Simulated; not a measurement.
# Hf2C2O8, r2SCAN: a self-consistent calculation at fixed positions

Program: an electronic-structure code (development build), plane waves with its own PAW datasets. The cell is a known structure type with other elements put in, at an estimated volume, with no exact symmetry. It was generated, and needn't be a real material.

## Input

Lengths are in Å, energies in eV and positions fractional. Keys for the starting density, mixing and convergence are left out.

```yaml
crystal:
  lattice:
    - [-3.14363492, 3.06328663, 2.6997099]
    - [3.25089339, -3.12048186, 2.88096591]
    - [3.16654699, 3.14339393, -2.76274821]
  atoms:
    - { symbol: Hf, position: [0.856362, 0.112199, 0.745355] }
    - { symbol: Hf, position: [0.11695, 0.869412, 0.248059] }
    - { symbol: C, position: [0.371387, 0.628392, 0.749103] }
    - { symbol: C, position: [0.621325, 0.372279, 0.249125] }
    - { symbol: O, position: [0.262235, 0.209469, 0.068606] }
    - { symbol: O, position: [0.178753, 0.623782, 0.930409] }
    - { symbol: O, position: [0.631046, 0.206602, 0.430376] }
    - { symbol: O, position: [0.185418, 0.249189, 0.564744] }
    - { symbol: O, position: [0.736543, 0.813239, 0.939701] }
    - { symbol: O, position: [0.787588, 0.734172, 0.432166] }
    - { symbol: O, position: [0.374881, 0.803054, 0.561663] }
    - { symbol: O, position: [0.799095, 0.348419, 0.056084] }
kpoints:
  mp_grid: { grid: [5, 4, 4], shift: [0.5, 0.5, 0.0] }
magnetization:
  spin_polarized: false
scf:
  occupations: { method: fermi_dirac }
  lower_state_search: "off"
hamiltonian:
  pseudopotentials: { kind: paw }
  xc: r2scan
basis:
  ecutwfc: 500
```

## Result

- Free energy: -36522.3536 eV per cell, -3043.5295 eV per atom (its zero depends on the PAW datasets)
- Energy extrapolated to zero smearing: -36522.3536 eV per cell
- Valence electrons: 108
- k-points at the start of the run: 40
- Spin: not polarised

Electrons near each atom are the smooth valence density's integral over a sphere (radii in Å: Hf 1.40, C 1.06, O 0.95). The spheres may overlap, only waves up to 11 Å⁻¹ are summed, and the values aren't ionic charges.

| Atom | Electrons |
|---|---|
| Hf 1 | 24.87 |
| Hf 2 | 24.62 |
| C 3 | 4.09 |
| C 4 | 4.31 |
| O 5 | 5.90 |
| O 6 | 5.83 |
| O 7 | 5.93 |
| O 8 | 5.79 |
| O 9 | 5.92 |
| O 10 | 5.84 |
| O 11 | 5.93 |
| O 12 | 5.86 |

Long-wave Fourier components of the smooth valence density, as its integral over the cell times exp(-iG·r), in electrons:

| h k l | d, Å | Re | Im |
|---|---|---|---|
| 0 0 1 | 4.477 | -0.23 | -0.18 |
| 1 -1 0 | 4.442 | -0.44 | 1.12 |
| 0 1 0 | 4.289 | 25.4 | 0.71 |
| 0 1 -1 | 4.191 | -23.7 | -1.78 |
| 1 0 -1 | 4.132 | 25.6 | 1.18 |
| 1 0 0 | 4.106 | 23.1 | 2.91 |
| 1 -1 -1 | 3.207 | 45.0 | 1.36 |
| 1 -1 1 | 3.103 | -45.3 | -1.86 |
| 1 1 -1 | 2.788 | 1.03 | 2.55 |
| 1 -2 0 | 2.576 | -9.34 | 0.93 |
| 0 1 1 | 2.569 | 9.66 | 1.05 |
| 1 -2 1 | 2.527 | -12.3 | 0.58 |
| 1 0 -2 | 2.519 | -9.47 | -0.11 |
| 0 1 -2 | 2.506 | -10.3 | -0.02 |

This state isn't known to be the ground state.
